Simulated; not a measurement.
# In2Ga2O7, LDA: a self-consistent calculation at fixed positions

Program: an electronic-structure code (development build), plane waves with its own PAW datasets. The cell is a known structure type with other elements put in, at an estimated volume. It was generated, and needn't be a real material.

## Input

Lengths are in Å, energies in eV and positions fractional. Keys for the starting density, mixing and convergence are left out.

```yaml
crystal:
  lattice:
    - [3.372749, 4.451501, 0.0]
    - [3.372749, -4.451501, 0.0]
    - [1.080224, 0.0, -4.87257]
  atoms:
    - { symbol: In, position: [0.30714, 0.69286, 0.0] }
    - { symbol: In, position: [0.69286, 0.30714, 0.0] }
    - { symbol: Ga, position: [0.23254, 0.23254, 0.59248] }
    - { symbol: Ga, position: [0.76746, 0.76746, 0.40752] }
    - { symbol: O, position: [0.0, 0.0, 0.5] }
    - { symbol: O, position: [0.4084, 0.4084, 0.2718] }
    - { symbol: O, position: [0.5916, 0.5916, 0.7282] }
    - { symbol: O, position: [0.4049, 0.0733, 0.7879] }
    - { symbol: O, position: [0.9267, 0.5951, 0.2121] }
    - { symbol: O, position: [0.5951, 0.9267, 0.2121] }
    - { symbol: O, position: [0.0733, 0.4049, 0.7879] }
kpoints:
  mp_grid: { grid: [4, 4, 4], shift: [0.5, 0.5, 0.5] }
magnetization:
  spin_polarized: false
scf:
  occupations: { method: methfessel_paxton, width: 0.2258 }
  lower_state_search: "off"
hamiltonian:
  pseudopotentials: { kind: paw }
  xc: lda
basis:
  ecutwfc: 420
```

## Result

- Free energy: -22211.0254 eV per cell, -2019.1841 eV per atom (its zero depends on the PAW datasets)
- Energy extrapolated to zero smearing: -22211.0040 eV per cell
- Valence electrons: 94
- k-points at the start of the run: 20
- Spin: not polarised

Electrons near each atom are the smooth valence density's integral over a sphere (radii in Å: In 1.40, Ga 1.40, O 0.95). The spheres may overlap, only waves up to 11 Å⁻¹ are summed, and the values aren't ionic charges.

| Atom | Electrons |
|---|---|
| In 1 | 11.55 |
| In 2 | 11.55 |
| Ga 3 | 14.15 |
| Ga 4 | 14.15 |
| O 5 | 5.73 |
| O 6 | 5.66 |
| O 7 | 5.66 |
| O 8 | 5.65 |
| O 9 | 5.65 |
| O 10 | 5.65 |
| O 11 | 5.65 |

Long-wave Fourier components of the smooth valence density, as its integral over the cell times exp(-iG·r), in electrons:

| h k l | d, Å | Re | Im |
|---|---|---|---|
| 0 1 0 | 5.295 | -7.85 | 0.00 |
| 1 0 0 | 5.295 | -7.85 | 0.00 |
| 0 0 1 | 4.873 | 0.17 | 0.00 |
| 1 -1 0 | 4.452 | 12.1 | 0.00 |
| 0 1 1 | 3.943 | 3.53 | 0.00 |
| 1 0 1 | 3.943 | 3.53 | 0.00 |
| 0 1 -1 | 3.310 | -25.3 | 0.00 |
| 1 0 -1 | 3.310 | -25.3 | 0.00 |
| 1 1 0 | 3.293 | -12.5 | 0.00 |
| 1 -1 1 | 3.287 | -35.9 | 0.00 |
| 1 -1 -1 | 3.287 | -35.9 | 0.00 |
| 1 1 1 | 3.052 | 33.4 | 0.00 |
| 1 -2 0 | 2.706 | 9.99 | 0.00 |
| 2 -1 0 | 2.706 | 9.99 | 0.00 |

This state isn't known to be the ground state.
